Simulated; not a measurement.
# Sr2F2Zn2P2, PBE: a self-consistent calculation at fixed positions

Program: an electronic-structure code (development build), plane waves with its own PAW datasets. The cell is strained, with displaced atoms. It was generated, and needn't be a real material.

## Input

Lengths are in Å, energies in eV and positions fractional. Keys for the starting density, mixing and convergence are left out.

```yaml
crystal:
  lattice:
    - [3.96547, 0.041456, -0.031147]
    - [0.041456, 4.084283, -0.110887]
    - [-0.06962, -0.247858, 9.133156]
  atoms:
    - { symbol: Sr, position: [0.270009, 0.271837, 0.334118] }
    - { symbol: Sr, position: [0.708812, 0.783606, 0.642781] }
    - { symbol: F, position: [0.268566, 0.694436, 0.506385] }
    - { symbol: F, position: [0.738886, 0.256747, 0.513375] }
    - { symbol: Zn, position: [0.260783, 0.7409, 0.004151] }
    - { symbol: Zn, position: [0.764086, 0.282193, 0.997001] }
    - { symbol: P, position: [0.764785, 0.725719, 0.150753] }
    - { symbol: P, position: [0.239002, 0.189755, 0.836442] }
kpoints:
  mp_grid: { grid: [5, 5, 2], shift: [0.0, 0.5, 0.5] }
magnetization:
  spin_polarized: false
scf:
  occupations: { method: fermi_dirac }
  lower_state_search: "off"
hamiltonian:
  pseudopotentials: { kind: paw }
  xc: pbe
basis:
  ecutwfc: 420
```

## Result

- Free energy: -16863.3878 eV per cell, -2107.9235 eV per atom (its zero depends on the PAW datasets)
- Energy extrapolated to zero smearing: -16863.3875 eV per cell
- Valence electrons: 68
- k-points at the start of the run: 25
- Spin: not polarised

Electrons near each atom are the smooth valence density's integral over a sphere (radii in Å: Sr 1.40, F 0.96, Zn 1.40, P 1.39). The spheres may overlap, only waves up to 11 Å⁻¹ are summed, and the values aren't ionic charges.

| Atom | Electrons |
|---|---|
| Sr 1 | 8.06 |
| Sr 2 | 8.18 |
| F 3 | 6.77 |
| F 4 | 6.74 |
| Zn 5 | 11.42 |
| Zn 6 | 11.47 |
| P 7 | 4.70 |
| P 8 | 4.57 |

Long-wave Fourier components of the smooth valence density, as its integral over the cell times exp(-iG·r), in electrons:

| h k l | d, Å | Re | Im |
|---|---|---|---|
| 0 0 1 | 9.122 | 4.12 | 0.29 |
| 0 0 2 | 4.561 | 25.2 | -2.69 |
| 0 1 0 | 4.079 | -3.77 | -0.06 |
| 1 0 0 | 3.965 | -2.81 | -0.11 |
| 0 1 -1 | 3.801 | 4.22 | -2.70 |
| 1 0 -1 | 3.656 | 8.26 | 0.13 |
| 0 1 1 | 3.651 | -4.44 | 2.82 |
| 1 0 1 | 3.617 | -2.62 | -1.07 |
| 0 1 -2 | 3.126 | -17.2 | 1.88 |
| 0 0 3 | 3.041 | 11.3 | 3.47 |
| 1 0 -2 | 3.014 | -12.0 | 0.70 |
| 1 0 2 | 2.971 | 10.9 | 2.21 |
| 0 1 2 | 2.962 | 7.26 | 0.82 |
| 1 1 0 | 2.872 | 14.9 | -0.96 |

This state isn't known to be the ground state.
